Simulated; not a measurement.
# Li3LaSbBi, a composed functional: a self-consistent calculation at fixed positions

Program: an electronic-structure code (development build), plane waves with its own PAW datasets. The cell is a crystal's, with a point defect. It was generated, and needn't be a real material.

## Input

Lengths are in Å, energies in eV and positions fractional. Keys for the starting density, mixing and convergence are left out.

```yaml
crystal:
  lattice:
    - [4.648408, 0.008769, -0.055647]
    - [-2.316609, 3.947243, 0.025546]
    - [-0.08929, -0.004219, 7.489188]
  atoms:
    - { symbol: Li, position: [0.332278, 0.67704, 0.65054] }
    - { symbol: Li, position: [0.663519, 0.335016, 0.357056] }
    - { symbol: Li, position: [0.003512, 0.008547, 0.492856] }
    - { symbol: La, position: [0.007449, 0.000454, 0.993747] }
    - { symbol: Sb, position: [0.334163, 0.664328, 0.260842] }
    - { symbol: Bi, position: [0.672701, 0.355219, 0.75152] }
kpoints:
  mp_grid: { grid: [3, 3, 1], shift: [0, 0, 0] }
magnetization:
  spin_polarized: false
scf:
  occupations: { method: fermi_dirac, width: 0.0102 }
hamiltonian:
  pseudopotentials: { kind: paw }
  xc:
    exchange: pbe
    correlation: pbe
    exx: { coeff: 0.421, omega: 0.168 }
basis:
  ecutwfc: 420
```

## Result

The hybrid ran on the mesh above. Its free energy and density were then corrected to a 5×5×3 mesh, by adding the change that a PBE run showed between the two meshes.

- Free energy: -25772.8184 eV per cell, -4295.4697 eV per atom (its zero depends on the PAW datasets)
- Valence electrons: 50
- k-points at the start of the run: 5
- Spin: not polarised

Electrons near each atom are the smooth valence density's integral over a sphere (radii in Å: Li 1.40, La 1.40, Sb 1.40, Bi 1.40). The spheres may overlap, only waves up to 11 Å⁻¹ are summed, and the values aren't ionic charges.

| Atom | Electrons |
|---|---|
| Li 1 | 2.79 |
| Li 2 | 2.77 |
| Li 3 | 2.50 |
| La 4 | 8.09 |
| Sb 5 | 13.25 |
| Bi 6 | 13.11 |

Long-wave Fourier components of the smooth valence density, as its integral over the cell times exp(-iG·r), in electrons:

| h k l | d, Å | Re | Im |
|---|---|---|---|
| 0 0 1 | 7.488 | 2.31 | 0.09 |
| 1 0 0 | 4.013 | -4.64 | -0.71 |
| 1 -1 0 | 3.999 | -3.87 | -0.09 |
| 0 1 0 | 3.952 | -6.09 | 1.25 |
| 0 0 2 | 3.744 | -14.0 | 2.30 |
| 1 0 -1 | 3.568 | 19.0 | -0.41 |
| 1 -1 -1 | 3.558 | -10.1 | -1.83 |
| 1 0 1 | 3.506 | -9.62 | 1.29 |
| 1 -1 1 | 3.499 | 19.0 | 0.13 |
| 0 1 -1 | 3.496 | -8.69 | -0.19 |
| 0 1 1 | 3.493 | 17.5 | -0.91 |
| 1 0 -2 | 2.767 | 15.2 | 0.92 |
| 1 -1 -2 | 2.761 | 10.4 | -0.80 |
| 0 1 -2 | 2.719 | 11.7 | -1.26 |

This state isn't known to be the ground state.
